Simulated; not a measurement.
# K2Al2F8, PBE: a self-consistent calculation at fixed positions

Program: an electronic-structure code (development build), plane waves with its own PAW datasets. The cell is disordered. It was generated, and needn't be a real material.

## Input

Lengths are in Å, energies in eV and positions fractional. Keys for the starting density, mixing and convergence are left out.

```yaml
crystal:
  lattice:
    - [5.158047, 0.576383, 0.114318]
    - [0.166392, 6.010977, 0.076839]
    - [-0.494148, 0.41694, 5.529998]
  atoms:
    - { symbol: K, position: [0.206987, 0.44814, 0.886748] }
    - { symbol: K, position: [0.646874, 0.867415, 0.010003] }
    - { symbol: Al, position: [0.498566, 0.456844, 0.403451] }
    - { symbol: Al, position: [0.173108, 0.829814, 0.334793] }
    - { symbol: F, position: [0.801342, 0.837909, 0.494301] }
    - { symbol: F, position: [0.294611, 0.020128, 0.623939] }
    - { symbol: F, position: [0.720706, 0.338157, 0.828287] }
    - { symbol: F, position: [0.892868, 0.24455, 0.591285] }
    - { symbol: F, position: [0.596169, 0.115922, 0.573822] }
    - { symbol: F, position: [0.768588, 0.411374, 0.123431] }
    - { symbol: F, position: [0.126623, 0.311128, 0.352261] }
    - { symbol: F, position: [0.792584, 0.1652, 0.313969] }
kpoints:
  mp_grid: { grid: [4, 3, 3], shift: [0.0, 0.5, 0.0] }
magnetization:
  spin_polarized: false
scf:
  occupations: { method: fermi_dirac }
  lower_state_search: "off"
hamiltonian:
  pseudopotentials: { kind: paw }
  xc: pbe
basis:
  ecutwfc: 420
```

## Result

- Free energy: -10602.8769 eV per cell, -883.5731 eV per atom (its zero depends on the PAW datasets)
- Energy extrapolated to zero smearing: -10602.7544 eV per cell
- Valence electrons: 80
- k-points at the start of the run: 19
- Spin: not polarised

Electrons near each atom are the smooth valence density's integral over a sphere (radii in Å: K 1.40, Al 1.40, F 0.96). The spheres may overlap, only waves up to 11 Å⁻¹ are summed, and the values aren't ionic charges.

| Atom | Electrons |
|---|---|
| K 1 | 7.86 |
| K 2 | 7.87 |
| Al 3 | 1.81 |
| Al 4 | 1.75 |
| F 5 | 6.65 |
| F 6 | 6.63 |
| F 7 | 6.63 |
| F 8 | 6.62 |
| F 9 | 6.65 |
| F 10 | 6.68 |
| F 11 | 6.64 |
| F 12 | 6.70 |

Long-wave Fourier components of the smooth valence density, as the integral over the cell of the density times exp(-iG·r), in electrons:

| h k l | d, Å | Re | Im |
|---|---|---|---|
| 0 1 0 | 5.929 | 4.09 | -22.7 |
| 0 0 1 | 5.534 | -10.8 | 2.56 |
| 1 0 0 | 5.128 | 2.66 | 19.4 |
| 0 1 1 | 4.250 | -15.5 | 9.84 |
| 1 1 0 | 4.190 | -3.22 | -2.07 |
| 1 0 -1 | 3.901 | -10.2 | 6.33 |
| 0 1 -1 | 3.868 | -17.4 | 5.12 |
| 1 0 1 | 3.635 | -0.37 | -5.24 |
| 1 -1 0 | 3.628 | -12.5 | 11.5 |
| 1 1 1 | 3.354 | -1.03 | -2.66 |
| 1 1 -1 | 3.326 | 1.48 | -1.74 |
| 1 -1 -1 | 3.196 | -7.13 | 3.79 |
| 0 2 0 | 2.965 | -4.81 | 14.9 |
| 1 -1 1 | 2.894 | 5.95 | -4.99 |

This state isn't known to be the ground state.
